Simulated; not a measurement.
# RbF3Co, a composed functional: a self-consistent calculation at fixed positions

Program: an electronic-structure code (development build), plane waves with its own PAW datasets. The cell is a known structure type with other elements put in, at an estimated volume. It was generated, and needn't be a real material.

## Input

Lengths are in Å, energies in eV and positions fractional. Keys for the starting density, mixing and convergence are left out.

```yaml
crystal:
  lattice:
    - [4.104418, 0.0, 0.0]
    - [0.0, 4.104418, 0.0]
    - [0.0, 0.0, 4.104418]
  atoms:
    - { symbol: Rb, position: [0.0, 0.0, 0.0] }
    - { symbol: F, position: [0.5, 0.5, 0.0] }
    - { symbol: F, position: [0.0, 0.5, 0.5] }
    - { symbol: F, position: [0.5, 0.0, 0.5] }
    - { symbol: Co, position: [0.5, 0.5, 0.5], spin: 3.0 }
kpoints:
  mp_grid: { grid: [5, 5, 5], shift: [0, 0, 0] }
magnetization:
  spin_polarized: true
scf:
  occupations: { method: fermi_dirac }
hamiltonian:
  pseudopotentials: { kind: paw }
  xc:
    exchange: pbe
    correlation: pbe
    exx: { coeff: 0.135, omega: 0.303 }
basis:
  ecutwfc: 420
```

## Result

- Free energy: -10822.0176 eV per cell, -2164.4035 eV per atom (its zero depends on the PAW datasets)
- Energy extrapolated to zero smearing: -10822.0176 eV per cell
- Valence electrons: 47
- k-points at the start of the run: 10
- Spin: collinear
- Total spin moment of the cell: about 3.0 μB

Electrons near each atom are the smooth valence density's integral over a sphere (radii in Å: Rb 1.40, F 0.96, Co 1.39). The spheres may overlap, only waves up to 11 Å⁻¹ are summed, and the values aren't ionic charges. The spin moments are the program's own, from other spheres that don't overlap.

| Atom | Electrons | Spin moment, μB |
|---|---|---|
| Rb 1 | 7.48 | 0.00 |
| F 2 | 6.74 | 0.06 |
| F 3 | 6.74 | 0.06 |
| F 4 | 6.74 | 0.06 |
| Co 5 | 16.35 | 2.63 |

Long-wave Fourier components of the smooth valence density, as its integral over the cell times exp(-iG·r), in electrons:

| h k l | d, Å | Re | Im |
|---|---|---|---|
| 0 0 1 | 4.104 | -14.5 | 0.00 |
| 0 1 0 | 4.104 | -14.5 | 0.00 |
| 1 0 0 | 4.104 | -14.5 | 0.00 |
| 0 1 1 | 2.902 | 10.8 | 0.00 |
| 0 1 -1 | 2.902 | 10.7 | 0.00 |
| 1 0 1 | 2.902 | 10.7 | 0.00 |
| 1 0 -1 | 2.902 | 10.8 | 0.00 |
| 1 1 0 | 2.902 | 10.7 | 0.00 |
| 1 -1 0 | 2.902 | 10.8 | 0.00 |
| 1 1 1 | 2.370 | 6.09 | 0.00 |
| 1 1 -1 | 2.370 | 6.09 | 0.00 |
| 1 -1 1 | 2.370 | 6.09 | 0.00 |
| 1 -1 -1 | 2.370 | 6.05 | 0.00 |
| 0 0 2 | 2.052 | 24.2 | 0.00 |

This state isn't known to be the ground state.
